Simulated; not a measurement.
# Ge4Cu2Os4, r2SCANh: a self-consistent calculation at fixed positions

Program: an electronic-structure code (development build), plane waves with its own PAW datasets. The cell is a known structure type with other elements put in, then strained and with its atoms displaced. It was generated, and needn't be a real material.

## Input

Lengths are in Å, energies in eV and positions fractional. Keys for the starting density, mixing and convergence are left out.

```yaml
crystal:
  lattice:
    - [5.126022, 0.007343, -0.103385]
    - [0.005856, 4.297037, -0.100509]
    - [-0.140748, -0.171574, 6.627108]
  atoms:
    - { symbol: Ge, position: [0.265009, 0.507839, 0.807575] }
    - { symbol: Ge, position: [0.739447, 0.501282, 0.191608] }
    - { symbol: Cu, position: [0.994086, 0.987385, 0.996295] }
    - { symbol: Cu, position: [0.5072, 0.014305, 0.993062] }
    - { symbol: Os, position: [0.257203, 0.491879, 0.160348] }
    - { symbol: Os, position: [0.749028, 0.516384, 0.835912] }
    - { symbol: Os, position: [0.994723, 0.502846, 0.516998] }
    - { symbol: Os, position: [0.503788, 0.517334, 0.494622] }
    - { symbol: Ge, position: [0.230004, 0.993117, 0.36543] }
    - { symbol: Ge, position: [0.758342, 0.010306, 0.630157] }
kpoints:
  mp_grid: { grid: [2, 3, 2], shift: [0, 0, 0] }
magnetization:
  spin_polarized: false
scf:
  occupations: { method: fermi_dirac, width: 0.0169 }
hamiltonian:
  pseudopotentials: { kind: paw }
  xc: r2scanh
basis:
  ecutwfc: 500
```

## Result

The hybrid ran on the mesh above. Its free energy and density were then corrected to a 4×4×3 mesh, by adding the change that an r2SCAN run showed between the two meshes.

- Free energy: -76050.8433 eV per cell, -7605.0843 eV per atom (its zero depends on the PAW datasets)
- Valence electrons: 158
- k-points at the start of the run: 8
- Spin: not polarised

Electrons near each atom are the smooth valence density's integral over a sphere (radii in Å: Ge 1.40, Cu 1.40, Os 1.40). The spheres may overlap, only waves up to 11 Å⁻¹ are summed, and the values aren't ionic charges.

| Atom | Electrons |
|---|---|
| Ge 1 | 13.69 |
| Ge 2 | 13.57 |
| Cu 3 | 18.78 |
| Cu 4 | 18.73 |
| Os 5 | 15.29 |
| Os 6 | 15.38 |
| Os 7 | 15.47 |
| Os 8 | 15.50 |
| Ge 9 | 13.19 |
| Ge 10 | 13.29 |

Long-wave Fourier components of the smooth valence density, as its integral over the cell times exp(-iG·r), in electrons:

| h k l | d, Å | Re | Im |
|---|---|---|---|
| 0 0 1 | 6.617 | 14.3 | 2.19 |
| 1 0 0 | 5.123 | -0.46 | 2.27 |
| 0 1 0 | 4.293 | -15.1 | 2.39 |
| 1 0 -1 | 4.134 | 13.5 | -0.59 |
| 1 0 1 | 3.972 | -17.5 | 1.03 |
| 0 1 -1 | 3.685 | 20.7 | -0.82 |
| 0 1 1 | 3.523 | 18.5 | -0.91 |
| 0 0 2 | 3.309 | 24.1 | 0.22 |
| 1 1 0 | 3.292 | 3.86 | 2.36 |
| 1 -1 0 | 3.288 | 3.96 | -0.90 |
| 1 1 -1 | 3.026 | 15.2 | 6.90 |
| 1 -1 1 | 2.958 | -15.7 | -4.05 |
| 1 -1 -1 | 2.932 | 17.6 | 0.75 |
| 1 1 1 | 2.875 | -18.1 | 2.95 |

This state isn't known to be the ground state.
